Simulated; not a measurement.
# Ga2H2Sr, r2SCAN: a self-consistent calculation at fixed positions

Program: an electronic-structure code (development build), plane waves with its own PAW datasets. The cell is strained, with displaced atoms. It was generated, and needn't be a real material.

## Input

Lengths are in Å, energies in eV and positions fractional. Keys for the starting density, mixing and convergence are left out.

```yaml
crystal:
  lattice:
    - [2.149898, 3.741849, 0.015327]
    - [-2.145253, 3.739167, 0.020063]
    - [-0.005065, 0.021855, 4.57475]
  atoms:
    - { symbol: Ga, position: [0.357496, 0.315254, 0.44784] }
    - { symbol: Ga, position: [0.647938, 0.68051, 0.525448] }
    - { symbol: H, position: [0.331894, 0.334637, 0.10801] }
    - { symbol: H, position: [0.694144, 0.672904, 0.91554] }
    - { symbol: Sr, position: [0.9918, 0.081716, 0.987912] }
kpoints:
  mp_grid: { grid: [5, 5, 4], shift: [0.0, 0.5, 0.0] }
magnetization:
  spin_polarized: false
scf:
  occupations: { method: fermi_dirac }
  lower_state_search: "off"
hamiltonian:
  pseudopotentials: { kind: paw }
  xc: r2scan
basis:
  ecutwfc: 500
```

## Result

- Free energy: -11169.6433 eV per cell, -2233.9287 eV per atom (its zero depends on the PAW datasets)
- Energy extrapolated to zero smearing: -11169.6388 eV per cell
- Valence electrons: 38
- k-points at the start of the run: 51
- Spin: not polarised

Electrons near each atom are the smooth valence density's integral over a sphere (radii in Å: Ga 1.40, H 0.66, Sr 1.40). The spheres may overlap, only waves up to 11 Å⁻¹ are summed, and the values aren't ionic charges.

| Atom | Electrons |
|---|---|
| Ga 1 | 12.45 |
| Ga 2 | 12.28 |
| H 3 | 0.73 |
| H 4 | 0.68 |
| Sr 5 | 8.09 |

Long-wave Fourier components of the smooth valence density, as the integral over the cell of the density times exp(-iG·r), in electrons:

| h k l | d, Å | Re | Im |
|---|---|---|---|
| 0 0 1 | 4.575 | -13.0 | -1.36 |
| 1 1 0 | 3.740 | -5.35 | -2.46 |
| 1 0 0 | 3.727 | -7.30 | 0.57 |
| 0 1 0 | 3.723 | -4.12 | -2.96 |
| 1 1 1 | 2.909 | 16.0 | -0.70 |
| 0 1 1 | 2.897 | 5.91 | -1.44 |
| 1 0 1 | 2.893 | 10.3 | 1.24 |
| 1 0 -1 | 2.885 | 18.5 | -1.50 |
| 1 1 -1 | 2.882 | 6.75 | -2.61 |
| 0 1 -1 | 2.878 | 14.8 | -3.17 |
| 0 0 2 | 2.287 | 16.9 | 2.68 |
| 2 1 0 | 2.158 | 17.9 | -1.57 |
| 1 2 0 | 2.155 | 17.1 | -2.24 |
| 1 -1 0 | 2.148 | 17.5 | 0.94 |

This state isn't known to be the ground state.
